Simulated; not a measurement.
# O2Os6, PBE with on-site exact exchange: a self-consistent calculation at fixed positions

Program: an electronic-structure code (development build), plane waves with its own PAW datasets. The cell is a known structure type with other elements put in, at an estimated volume. It was generated, and needn't be a real material.

## Input

Lengths are in Å, energies in eV and positions fractional. Keys for the starting density, mixing and convergence are left out.

```yaml
crystal:
  lattice:
    - [4.74042797, 0.0, 0.0]
    - [0.0, 4.74042797, 0.0]
    - [0.0, 0.0, 4.74042797]
  atoms:
    - { symbol: O, position: [0.0, 0.0, 0.0], spin: 0.0 }
    - { symbol: O, position: [0.5, 0.5, 0.5], spin: 0.0 }
    - { symbol: Os, position: [0.25, 0.0, 0.5], spin: 2.0 }
    - { symbol: Os, position: [0.5, 0.75, 0.0], spin: 2.0 }
    - { symbol: Os, position: [0.75, 0.0, 0.5], spin: 2.0 }
    - { symbol: Os, position: [0.5, 0.25, 0.0], spin: 2.0 }
    - { symbol: Os, position: [0.0, 0.5, 0.75], spin: 2.0 }
    - { symbol: Os, position: [0.0, 0.5, 0.25], spin: 2.0 }
kpoints:
  mp_grid: { grid: [4, 4, 4], shift: [0.0, 0.0, 0.0] }
magnetization:
  spin_polarized: true
scf:
  occupations: { method: fermi_dirac }
  lower_state_search: full
hamiltonian:
  pseudopotentials: { kind: paw }
  xc: pbe
  hubbard:
    projectors: all-electron-ortho-atomic
    sites: [{ species: Os, l: d, exx: { coeff: 0.14 } }]
basis:
  ecutwfc: 420
```

## Result

- Free energy: -69401.2406 eV per cell, -8675.1551 eV per atom (its zero depends on the PAW datasets)
- Energy extrapolated to zero smearing: -69401.1046 eV per cell
- Valence electrons: 108
- k-points at the start of the run: 36 (the crystal's symmetry wasn't imposed)
- Spin: collinear
- Total spin moment of the cell: about 0.6 μB

Electrons near each atom are the smooth valence density's integral over a sphere (radii in Å: O 0.95, Os 1.40). The spheres may overlap, only waves up to 11 Å⁻¹ are summed, and the values aren't ionic charges. The spin moments are the program's own, from other spheres that don't overlap.

| Atom | Electrons | Spin moment, μB |
|---|---|---|
| O 1 | 5.43 | 0.01 |
| O 2 | 5.43 | 0.01 |
| Os 3 | 15.03 | -0.29 |
| Os 4 | 15.03 | 0.27 |
| Os 5 | 15.03 | -0.29 |
| Os 6 | 15.03 | 0.27 |
| Os 7 | 15.03 | 0.27 |
| Os 8 | 15.03 | 0.27 |

Long-wave Fourier components of the smooth valence density, as its integral over the cell times exp(-iG·r), in electrons:

| h k l | d, Å | Re | Im |
|---|---|---|---|
| 0 1 1 | 3.352 | -10.7 | 0.00 |
| 0 1 -1 | 3.352 | -10.7 | 0.00 |
| 1 0 1 | 3.352 | -10.7 | 0.00 |
| 1 0 -1 | 3.352 | -10.7 | 0.00 |
| 1 1 0 | 3.352 | -10.7 | 0.00 |
| 1 -1 0 | 3.352 | -10.7 | 0.00 |
| 0 0 2 | 2.370 | 20.9 | 0.00 |
| 0 2 0 | 2.370 | 20.9 | 0.00 |
| 2 0 0 | 2.370 | 20.9 | 0.00 |
| 0 1 2 | 2.120 | 22.5 | 0.00 |
| 0 1 -2 | 2.120 | 22.5 | 0.00 |
| 0 2 1 | 2.120 | -22.5 | 0.00 |
| 0 2 -1 | 2.120 | -22.5 | 0.00 |
| 1 0 2 | 2.120 | -22.5 | 0.00 |

This state isn't known to be the ground state.
